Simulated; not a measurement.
# S6Ga2In2, PBE: a self-consistent calculation at fixed positions

Program: an electronic-structure code (development build), plane waves with its own PAW datasets. The cell is a known structure type with other elements put in, at an estimated volume. It was generated, and needn't be a real material.

## Input

Lengths are in Å, energies in eV and positions fractional. Keys for the starting density, mixing and convergence are left out.

```yaml
crystal:
  lattice:
    - [1.944871, 3.36861, 0.0]
    - [-1.944871, 3.36861, 0.0]
    - [0.0, 0.0, 14.147614]
  atoms:
    - { symbol: S, position: [0.3333, 0.3334, 0.0861] }
    - { symbol: S, position: [0.6666, 0.6667, 0.5861] }
    - { symbol: S, position: [0.3333, 0.3334, 0.4139] }
    - { symbol: S, position: [0.6667, 0.6667, 0.9139] }
    - { symbol: S, position: [0.0, 0.0, 0.25] }
    - { symbol: S, position: [0.0, 0.0, 0.75] }
    - { symbol: Ga, position: [0.3333, 0.3334, 0.25] }
    - { symbol: Ga, position: [0.6666, 0.6667, 0.75] }
    - { symbol: In, position: [0.0, 0.0, 0.0] }
    - { symbol: In, position: [0.0, 0.0, 0.5] }
kpoints:
  mp_grid: { grid: [5, 5, 2], shift: [0.0, 0.0, 0.5] }
magnetization:
  spin_polarized: false
scf:
  occupations: { method: fermi_dirac }
  lower_state_search: "off"
hamiltonian:
  pseudopotentials: { kind: paw }
  xc: pbe
basis:
  ecutwfc: 420
```

## Result

- Free energy: -24177.1386 eV per cell, -2417.7139 eV per atom (its zero depends on the PAW datasets)
- Energy extrapolated to zero smearing: -24177.1381 eV per cell
- Valence electrons: 88
- k-points at the start of the run: 25
- Spin: not polarised

Electrons near each atom are the smooth valence density's integral over a sphere (radii in Å: S 1.32, Ga 1.40, In 1.40). The spheres may overlap, only waves up to 11 Å⁻¹ are summed, and the values aren't ionic charges.

| Atom | Electrons |
|---|---|
| S 1 | 5.50 |
| S 2 | 5.50 |
| S 3 | 5.50 |
| S 4 | 5.50 |
| S 5 | 5.59 |
| S 6 | 5.59 |
| Ga 7 | 12.55 |
| Ga 8 | 12.55 |
| In 9 | 11.55 |
| In 10 | 11.55 |

Long-wave Fourier components of the smooth valence density, as the integral over the cell of the density times exp(-iG·r), in electrons:

| h k l | d, Å | Re | Im |
|---|---|---|---|
| 0 0 2 | 7.074 | -1.43 | 0.00 |
| 0 0 4 | 3.537 | 35.6 | 0.00 |
| 0 1 0 | 3.369 | 7.07 | 0.00 |
| 1 0 0 | 3.369 | 7.07 | 0.00 |
| 1 1 0 | 3.369 | 7.08 | 0.00 |
| 0 1 1 | 3.277 | -21.9 | 0.01 |
| 0 1 -1 | 3.277 | 21.9 | -0.01 |
| 1 0 1 | 3.277 | -21.9 | -0.01 |
| 1 0 -1 | 3.277 | 21.9 | 0.01 |
| 1 1 1 | 3.277 | 21.9 | 0.00 |
| 1 1 -1 | 3.277 | -21.9 | 0.00 |
| 0 1 2 | 3.041 | 16.2 | 0.00 |
| 0 1 -2 | 3.041 | 16.2 | 0.00 |
| 1 0 2 | 3.041 | 16.2 | 0.00 |

This state isn't known to be the ground state.
